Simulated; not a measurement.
# Sn2S2Ni3, r2SCAN +U: a self-consistent calculation at fixed positions

Program: an electronic-structure code (development build), plane waves with its own PAW datasets. The cell is strained, with displaced atoms. It was generated, and needn't be a real material.

## Input

Lengths are in Å, energies in eV and positions fractional. Keys for the starting density, mixing and convergence are left out.

```yaml
crystal:
  lattice:
    - [5.282095, 0.022595, -0.051867]
    - [2.606275, 4.627703, -0.022462]
    - [2.550341, 1.531406, 4.512027]
  atoms:
    - { symbol: Sn, position: [0.517068, 0.501625, 0.519139] }
    - { symbol: S, position: [0.190701, 0.23208, 0.222445] }
    - { symbol: S, position: [0.770816, 0.768794, 0.800606] }
    - { symbol: Sn, position: [0.980758, 0.985022, 0.051814] }
    - { symbol: Ni, position: [0.016404, 0.486114, 0.490231] }
    - { symbol: Ni, position: [0.505158, 0.979309, 0.494872] }
    - { symbol: Ni, position: [0.485934, 0.523624, 0.978302] }
kpoints:
  mp_grid: { grid: [4, 4, 4], shift: [0.0, 0.5, 0.0] }
magnetization:
  spin_polarized: true
scf:
  occupations: { method: fermi_dirac, width: 0.0759 }
hamiltonian:
  pseudopotentials: { kind: paw }
  xc: r2scan
  hubbard:
    projectors: all-electron-ortho-atomic
    sites: [{ species: Ni, l: d, u_eff: 5.9 }]
basis:
  ecutwfc: 500
```

## Result

- Free energy: -31419.6388 eV per cell, -4488.5198 eV per atom (its zero depends on the PAW datasets)
- Energy extrapolated to zero smearing: -31419.6245 eV per cell
- Valence electrons: 94
- k-points at the start of the run: 32
- Spin: collinear
- Total spin moment of the cell: about 0.5 μB

Electrons near each atom are the smooth valence density's integral over a sphere (radii in Å: Sn 1.40, S 1.32, Ni 1.38). The spheres may overlap, only waves up to 11 Å⁻¹ are summed, and the values aren't ionic charges. The spin moments are the program's own, from other spheres that don't overlap.

| Atom | Electrons | Spin moment, μB |
|---|---|---|
| Sn 1 | 12.28 | 0.00 |
| S 2 | 5.70 | -0.03 |
| S 3 | 5.65 | -0.04 |
| Sn 4 | 12.27 | -0.03 |
| Ni 5 | 18.25 | -0.58 |
| Ni 6 | 18.13 | 0.68 |
| Ni 7 | 18.20 | 0.60 |

Long-wave Fourier components of the smooth valence density, as the integral over the cell of the density times exp(-iG·r), in electrons:

| h k l | d, Å | Re | Im |
|---|---|---|---|
| 0 0 1 | 4.536 | -14.3 | -1.57 |
| 1 0 0 | 4.379 | -13.6 | 0.16 |
| 0 1 0 | 4.376 | -14.7 | 4.11 |
| 1 1 1 | 4.306 | 42.2 | 5.01 |
| 1 1 0 | 3.843 | -2.62 | -1.98 |
| 0 1 1 | 3.814 | -2.68 | -3.00 |
| 1 0 1 | 3.767 | -2.10 | -7.14 |
| 1 0 -1 | 2.762 | 5.74 | 6.15 |
| 0 1 -1 | 2.743 | 6.16 | 6.91 |
| 1 1 2 | 2.698 | 3.31 | -6.58 |
| 1 -1 0 | 2.663 | 5.74 | 7.58 |
| 1 2 1 | 2.655 | 4.15 | 0.80 |
| 2 1 1 | 2.640 | 3.97 | -5.95 |
| 1 1 -1 | 2.366 | 34.9 | 0.79 |

This state isn't known to be the ground state.
